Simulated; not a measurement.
# CCl2O4Pb2, PBE: a self-consistent calculation at fixed positions

Program: an electronic-structure code (development build), plane waves with its own PAW datasets. The cell is a crystal's, with a point defect. It was generated, and needn't be a real material.

## Input

Lengths are in Å, energies in eV and positions fractional. Keys for the starting density, mixing and convergence are left out.

```yaml
crystal:
  lattice:
    - [2.940956, 2.914517, -0.008339]
    - [2.941786, -2.915356, -0.001075]
    - [0.865538, 0.011486, -9.260764]
  atoms:
    - { symbol: C, position: [0.375549, 0.58651, 0.512998] }
    - { symbol: Cl, position: [0.259714, 0.269168, 0.875654] }
    - { symbol: Cl, position: [0.733524, 0.742992, 0.130427] }
    - { symbol: O, position: [0.828175, 0.317133, 0.612655] }
    - { symbol: O, position: [0.690679, 0.201344, 0.390644] }
    - { symbol: O, position: [0.213405, 0.699551, 0.402166] }
    - { symbol: O, position: [0.334674, 0.757978, 0.601181] }
    - { symbol: Pb, position: [0.759751, 0.805237, 0.792412] }
    - { symbol: Pb, position: [0.221341, 0.224167, 0.236146] }
kpoints:
  mp_grid: { grid: [4, 4, 2], shift: [0.5, 0.0, 0.0] }
magnetization:
  spin_polarized: false
scf:
  occupations: { method: fermi_dirac }
  lower_state_search: "off"
hamiltonian:
  pseudopotentials: { kind: paw }
  xc: pbe
total_charge: 2
basis:
  ecutwfc: 420
```

## Result

- Free energy: -28494.5915 eV per cell, -3166.0657 eV per atom (its zero depends on the PAW datasets)
- Energy extrapolated to zero smearing: -28494.4371 eV per cell
- Valence electrons: 68
- k-points at the start of the run: 16
- Spin: not polarised

Electrons near each atom are the smooth valence density's integral over a sphere (radii in Å: C 1.06, Cl 1.28, O 0.95, Pb 1.40). The spheres may overlap, only waves up to 11 Å⁻¹ are summed, and the values aren't ionic charges.

| Atom | Electrons |
|---|---|
| C 1 | 5.43 |
| Cl 2 | 6.00 |
| Cl 3 | 5.97 |
| O 4 | 5.15 |
| O 5 | 5.17 |
| O 6 | 5.71 |
| O 7 | 6.05 |
| Pb 8 | 11.57 |
| Pb 9 | 11.56 |

Long-wave Fourier components of the smooth valence density, as its integral over the cell times exp(-iG·r), in electrons:

| h k l | d, Å | Re | Im |
|---|---|---|---|
| 0 0 1 | 9.259 | -8.45 | -0.10 |
| 0 0 2 | 4.630 | -11.1 | 2.90 |
| 0 1 0 | 4.133 | -0.17 | 1.46 |
| 1 0 0 | 4.131 | -1.26 | -1.90 |
| 1 0 1 | 3.872 | -8.91 | 3.19 |
| 0 1 1 | 3.869 | -7.00 | -0.84 |
| 0 1 -1 | 3.686 | 14.6 | -0.71 |
| 1 0 -1 | 3.680 | 13.0 | 4.25 |
| 1 0 2 | 3.193 | -1.42 | -2.20 |
| 0 1 2 | 3.188 | -2.79 | 6.11 |
| 0 0 3 | 3.086 | -7.56 | 2.60 |
| 0 1 -2 | 2.988 | -7.89 | 0.73 |
| 1 0 -2 | 2.982 | -5.05 | -1.92 |
| 1 1 0 | 2.928 | -5.07 | 0.20 |

This state isn't known to be the ground state.
